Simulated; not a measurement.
# Sb10Pd4, a composed functional +U: a self-consistent calculation at fixed positions

Program: an electronic-structure code (development build), plane waves with its own PAW datasets. The cell is a known structure type with other elements put in, at an estimated volume. It was generated, and needn't be a real material.

## Input

Lengths are in Å, energies in eV and positions fractional. Keys for the starting density, mixing and convergence are left out.

```yaml
crystal:
  lattice:
    - [9.624556, 0.0, 0.0]
    - [0.0, 9.624556, 0.0]
    - [0.0, 0.0, 3.082746]
  atoms:
    - { symbol: Sb, position: [0.04, 0.22, 0.0] }
    - { symbol: Sb, position: [0.78, 0.04, 0.0] }
    - { symbol: Sb, position: [0.96, 0.78, 0.0] }
    - { symbol: Sb, position: [0.22, 0.96, 0.0] }
    - { symbol: Sb, position: [0.54, 0.28, 0.0] }
    - { symbol: Sb, position: [0.28, 0.46, 0.0] }
    - { symbol: Sb, position: [0.46, 0.72, 0.0] }
    - { symbol: Sb, position: [0.72, 0.54, 0.0] }
    - { symbol: Pd, position: [0.21, 0.71, 0.5] }
    - { symbol: Pd, position: [0.29, 0.21, 0.5] }
    - { symbol: Pd, position: [0.79, 0.29, 0.5] }
    - { symbol: Pd, position: [0.71, 0.79, 0.5] }
    - { symbol: Sb, position: [0.0, 0.5, 0.0] }
    - { symbol: Sb, position: [0.5, 0.0, 0.0] }
kpoints:
  mp_grid: { grid: [2, 2, 6], shift: [0.0, 0.0, 0.5] }
magnetization:
  spin_polarized: false
scf:
  occupations: { method: cold, width: 0.1506 }
  lower_state_search: "off"
hamiltonian:
  pseudopotentials: { kind: paw }
  xc: { exchange: { slater: 0.38, rpbe: 0.62 }, correlation: lda }
  hubbard:
    projectors: all-electron-ortho-atomic
    sites: [{ species: Pd, l: d, u_eff: 3.43 }]
basis:
  ecutwfc: 420
```

## Result

- Free energy: -92527.6098 eV per cell, -6609.1150 eV per atom (its zero depends on the PAW datasets)
- Energy extrapolated to zero smearing: -92527.5993 eV per cell
- Valence electrons: 222
- k-points at the start of the run: 9
- Spin: not polarised

Electrons near each atom are the smooth valence density's integral over a sphere (radii in Å: Sb 1.40, Pd 1.40). The spheres may overlap, only waves up to 11 Å⁻¹ are summed, and the values aren't ionic charges.

| Atom | Electrons |
|---|---|
| Sb 1 | 13.24 |
| Sb 2 | 13.24 |
| Sb 3 | 13.24 |
| Sb 4 | 13.24 |
| Sb 5 | 13.24 |
| Sb 6 | 13.24 |
| Sb 7 | 13.24 |
| Sb 8 | 13.24 |
| Pd 9 | 17.46 |
| Pd 10 | 17.46 |
| Pd 11 | 17.46 |
| Pd 12 | 17.46 |
| Sb 13 | 13.36 |
| Sb 14 | 13.36 |

Eigenvalues of the Hubbard occupation matrices (for one spin):

- Pd 9 4d: 0.94 0.94 0.95 0.97 0.98
- Pd 10 4d: 0.94 0.94 0.95 0.97 0.98
- Pd 11 4d: 0.94 0.94 0.95 0.97 0.98
- Pd 12 4d: 0.94 0.94 0.95 0.97 0.98

Long-wave Fourier components of the smooth valence density, as its integral over the cell times exp(-iG·r), in electrons:

| h k l | d, Å | Re | Im |
|---|---|---|---|
| 1 1 0 | 6.806 | -11.3 | 0.00 |
| 1 -1 0 | 6.806 | -11.3 | 0.00 |
| 0 2 0 | 4.812 | -31.8 | 0.00 |
| 2 0 0 | 4.812 | -31.8 | 0.00 |
| 1 2 0 | 4.304 | -9.85 | 0.00 |
| 1 -2 0 | 4.304 | 9.85 | 0.00 |
| 2 1 0 | 4.304 | 9.85 | 0.00 |
| 2 -1 0 | 4.304 | -9.85 | 0.00 |
| 2 2 0 | 3.403 | -4.67 | 0.00 |
| 2 -2 0 | 3.403 | -4.67 | 0.00 |
| 0 0 1 | 3.083 | 42.7 | 0.00 |
| 1 3 0 | 3.044 | -23.6 | 0.00 |
| 1 -3 0 | 3.044 | -23.6 | 0.00 |
| 3 1 0 | 3.044 | -23.6 | 0.00 |

This state isn't known to be the ground state.
